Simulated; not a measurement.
# Pb3Dy, a composed functional: a self-consistent calculation at fixed positions

Program: an electronic-structure code (development build), plane waves with its own PAW datasets. The cell is a known structure type with other elements put in, then strained and with its atoms displaced. It was generated, and needn't be a real material.

## Input

Lengths are in Å, energies in eV and positions fractional. Keys for the starting density, mixing and convergence are left out.

```yaml
crystal:
  lattice:
    - [4.833623, -0.009059, -0.013734]
    - [-0.009059, 4.84721, 0.031123]
    - [-0.013734, 0.031123, 4.834147]
  atoms:
    - { symbol: Pb, position: [0.026075, 0.480111, 0.482471] }
    - { symbol: Pb, position: [0.454647, 0.980055, 0.539425] }
    - { symbol: Pb, position: [0.489612, 0.464167, 0.016015] }
    - { symbol: Dy, position: [0.920824, 0.0354, 0.96307] }
kpoints:
  mp_grid: { grid: [4, 4, 4], shift: [0.5, 0.0, 0.5] }
magnetization:
  spin_polarized: false
scf:
  occupations: { method: fermi_dirac }
  lower_state_search: standard
hamiltonian:
  pseudopotentials: { kind: paw }
  xc: { exchange: r2scan, correlation: pbe }
basis:
  ecutwfc: 500
```

## Result

- Free energy: -46370.1775 eV per cell, -11592.5444 eV per atom (its zero depends on the PAW datasets)
- Energy extrapolated to zero smearing: -46370.0083 eV per cell
- Valence electrons: 62
- k-points at the start of the run: 32
- Spin: not polarised

Electrons near each atom are the smooth valence density's integral over a sphere (radii in Å: Pb 1.40, Dy 1.40). The spheres may overlap, only waves up to 11 Å⁻¹ are summed, and the values aren't ionic charges.

| Atom | Electrons |
|---|---|
| Pb 1 | 12.07 |
| Pb 2 | 12.10 |
| Pb 3 | 12.09 |
| Dy 4 | 17.84 |

Long-wave Fourier components of the smooth valence density, as its integral over the cell times exp(-iG·r), in electrons:

| h k l | d, Å | Re | Im |
|---|---|---|---|
| 0 1 0 | 4.847 | 5.37 | -5.99 |
| 0 0 1 | 4.834 | 5.39 | 4.13 |
| 1 0 0 | 4.833 | 3.81 | 2.31 |
| 0 1 1 | 3.445 | 5.07 | 2.10 |
| 1 -1 0 | 3.429 | 2.04 | 8.81 |
| 1 0 -1 | 3.428 | 3.95 | 8.81 |
| 1 1 0 | 3.416 | 5.01 | 3.07 |
| 1 0 1 | 3.408 | 1.65 | 10.2 |
| 0 1 -1 | 3.401 | 4.76 | -11.7 |
| 1 -1 -1 | 2.814 | 30.4 | 5.30 |
| 1 1 1 | 2.796 | 31.0 | 8.75 |
| 1 1 -1 | 2.783 | 30.6 | 6.32 |
| 1 -1 1 | 2.780 | 27.1 | 6.15 |
| 0 2 0 | 2.423 | 26.0 | 0.76 |

This state isn't known to be the ground state.
